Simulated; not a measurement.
# O6Ho2H6, PBE: a self-consistent calculation at fixed positions

Program: an electronic-structure code (development build), plane waves with its own PAW datasets. The cell is disordered. It was generated, and needn't be a real material.

## Input

Lengths are in Å, energies in eV and positions fractional. Keys for the starting density, mixing and convergence are left out.

```yaml
crystal:
  lattice:
    - [3.762703, 0.94928, 0.055149]
    - [-1.132089, 6.095588, 0.065904]
    - [-0.834644, -0.23064, 5.377981]
  atoms:
    - { symbol: O, position: [0.826461, 0.437378, 0.661844] }
    - { symbol: O, position: [0.289626, 0.719502, 0.08586] }
    - { symbol: O, position: [0.754623, 0.60507, 0.296435] }
    - { symbol: O, position: [0.087165, 0.332416, 0.960747] }
    - { symbol: O, position: [0.321826, 0.4602, 0.23055] }
    - { symbol: O, position: [0.657164, 0.580948, 0.96948] }
    - { symbol: Ho, position: [0.648451, 0.082589, 0.137682] }
    - { symbol: Ho, position: [0.292577, 0.773146, 0.570802] }
    - { symbol: H, position: [0.038991, 0.577494, 0.923966] }
    - { symbol: H, position: [0.124299, 0.923858, 0.946384] }
    - { symbol: H, position: [0.996943, 0.140366, 0.661238] }
    - { symbol: H, position: [0.849393, 0.745812, 0.836364] }
    - { symbol: H, position: [0.43891, 0.388786, 0.610176] }
    - { symbol: H, position: [0.194603, 0.143145, 0.395008] }
kpoints:
  mp_grid: { grid: [5, 3, 4], shift: [0.0, 0.0, 0.0] }
magnetization:
  spin_polarized: false
scf:
  occupations: { method: fermi_dirac }
  lower_state_search: "off"
hamiltonian:
  pseudopotentials: { kind: paw }
  xc: pbe
basis:
  ecutwfc: 420
```

## Result

- Free energy: -26113.3235 eV per cell, -1865.2374 eV per atom (its zero depends on the PAW datasets)
- Energy extrapolated to zero smearing: -26112.6192 eV per cell
- Valence electrons: 84
- k-points at the start of the run: 31
- Spin: not polarised

Electrons near each atom are the smooth valence density's integral over a sphere (radii in Å: O 0.95, Ho 1.40, H 0.66). The spheres may overlap, only waves up to 11 Å⁻¹ are summed, and the values aren't ionic charges.

| Atom | Electrons |
|---|---|
| O 1 | 5.37 |
| O 2 | 5.49 |
| O 3 | 5.38 |
| O 4 | 5.42 |
| O 5 | 5.38 |
| O 6 | 5.43 |
| Ho 7 | 18.79 |
| Ho 8 | 18.86 |
| H 9 | 0.54 |
| H 10 | 0.59 |
| H 11 | 0.47 |
| H 12 | 0.57 |
| H 13 | 0.45 |
| H 14 | 0.58 |

Long-wave Fourier components of the smooth valence density, as its integral over the cell times exp(-iG·r), in electrons:

| h k l | d, Å | Re | Im |
|---|---|---|---|
| 0 1 0 | 6.188 | -4.49 | 12.0 |
| 0 0 1 | 5.390 | 7.07 | -10.2 |
| 0 1 1 | 4.077 | -4.61 | -21.1 |
| 0 1 -1 | 4.052 | 9.19 | -8.81 |
| 1 0 0 | 3.832 | -10.7 | -2.03 |
| 1 0 -1 | 3.362 | -10.8 | 3.70 |
| 1 1 0 | 3.355 | 10.1 | -2.33 |
| 1 -1 0 | 3.169 | -22.8 | 7.38 |
| 0 2 0 | 3.094 | -2.33 | -9.15 |
| 1 1 -1 | 3.021 | -28.9 | 6.23 |
| 1 0 1 | 2.929 | 5.96 | 22.6 |
| 1 -1 -1 | 2.891 | -1.18 | 8.66 |
| 1 1 1 | 2.703 | 6.37 | 15.8 |
| 0 0 2 | 2.695 | 6.52 | -23.6 |

This state isn't known to be the ground state.
